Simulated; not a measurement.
# C2N2Br2H10, r2SCAN: a self-consistent calculation at fixed positions

Program: an electronic-structure code (development build), plane waves with its own PAW datasets. The cell is strained, with displaced atoms. It was generated, and needn't be a real material.

## Input

Lengths are in Å, energies in eV and positions fractional. Keys for the starting density, mixing and convergence are left out.

```yaml
crystal:
  lattice:
    - [0.062126, 4.554505, 0.000881]
    - [7.391351, -2.178421, -0.017867]
    - [0.93749, 0.011465, -4.659835]
  atoms:
    - { symbol: C, position: [0.471376, 0.944573, 0.653027] }
    - { symbol: C, position: [0.520702, 0.057138, 0.350889] }
    - { symbol: "N", position: [0.376522, 0.749945, 0.632578] }
    - { symbol: "N", position: [0.629432, 0.248369, 0.368634] }
    - { symbol: Br, position: [0.153967, 0.307236, 0.824309] }
    - { symbol: Br, position: [0.851764, 0.699007, 0.176739] }
    - { symbol: H, position: [0.649545, 0.962293, 0.758943] }
    - { symbol: H, position: [0.693001, 0.038588, 0.24852] }
    - { symbol: H, position: [0.359216, 0.038775, 0.248732] }
    - { symbol: H, position: [0.30883, 0.960838, 0.758981] }
    - { symbol: H, position: [0.334082, 0.670431, 0.836624] }
    - { symbol: H, position: [0.66453, 0.320921, 0.164519] }
    - { symbol: H, position: [0.518333, 0.707172, 0.52842] }
    - { symbol: H, position: [0.814387, 0.284575, 0.477834] }
    - { symbol: H, position: [0.470016, 0.287002, 0.476233] }
    - { symbol: H, position: [0.183912, 0.708732, 0.523946] }
kpoints:
  mp_grid: { grid: [4, 3, 4], shift: [0.5, 0.5, 0.0] }
magnetization:
  spin_polarized: false
scf:
  occupations: { method: fermi_dirac }
  lower_state_search: "off"
hamiltonian:
  pseudopotentials: { kind: paw }
  xc: r2scan
basis:
  ecutwfc: 500
```

## Result

- Free energy: -7021.7262 eV per cell, -438.8579 eV per atom (its zero depends on the PAW datasets)
- Energy extrapolated to zero smearing: -7021.7262 eV per cell
- Valence electrons: 42
- k-points at the start of the run: 24
- Spin: not polarised

Electrons near each atom are the smooth valence density's integral over a sphere (radii in Å: C 1.06, N 1.02, Br 1.40, H 0.66). The spheres may overlap, only waves up to 11 Å⁻¹ are summed, and the values aren't ionic charges.

| Atom | Electrons |
|---|---|
| C 1 | 5.09 |
| C 2 | 5.19 |
| N 3 | 5.76 |
| N 4 | 5.79 |
| Br 5 | 6.14 |
| Br 6 | 6.14 |
| H 7 | 1.09 |
| H 8 | 1.05 |
| H 9 | 1.21 |
| H 10 | 1.10 |
| H 11 | 0.92 |
| H 12 | 0.96 |
| H 13 | 1.05 |
| H 14 | 1.00 |
| H 15 | 0.95 |
| H 16 | 0.94 |

Long-wave Fourier components of the smooth valence density, as its integral over the cell times exp(-iG·r), in electrons:

| h k l | d, Å | Re | Im |
|---|---|---|---|
| 0 1 0 | 7.271 | 4.59 | 0.02 |
| 0 0 1 | 4.658 | -6.93 | 0.06 |
| 1 0 0 | 4.378 | -9.41 | -0.16 |
| 0 1 1 | 4.334 | -6.36 | -0.09 |
| 1 -1 0 | 4.313 | -9.62 | 0.03 |
| 0 2 0 | 3.636 | -9.83 | -0.03 |
| 0 1 -1 | 3.609 | -1.12 | 0.24 |
| 1 1 0 | 3.364 | -5.21 | 0.20 |
| 1 0 1 | 3.289 | 19.2 | -0.21 |
| 1 -2 0 | 3.276 | -5.05 | -0.49 |
| 1 -1 -1 | 3.263 | 19.1 | -0.01 |
| 0 2 1 | 3.191 | -4.51 | 0.50 |
| 1 0 -1 | 3.099 | -1.89 | 0.12 |
| 1 -1 1 | 3.074 | -1.90 | 0.08 |

This state isn't known to be the ground state.
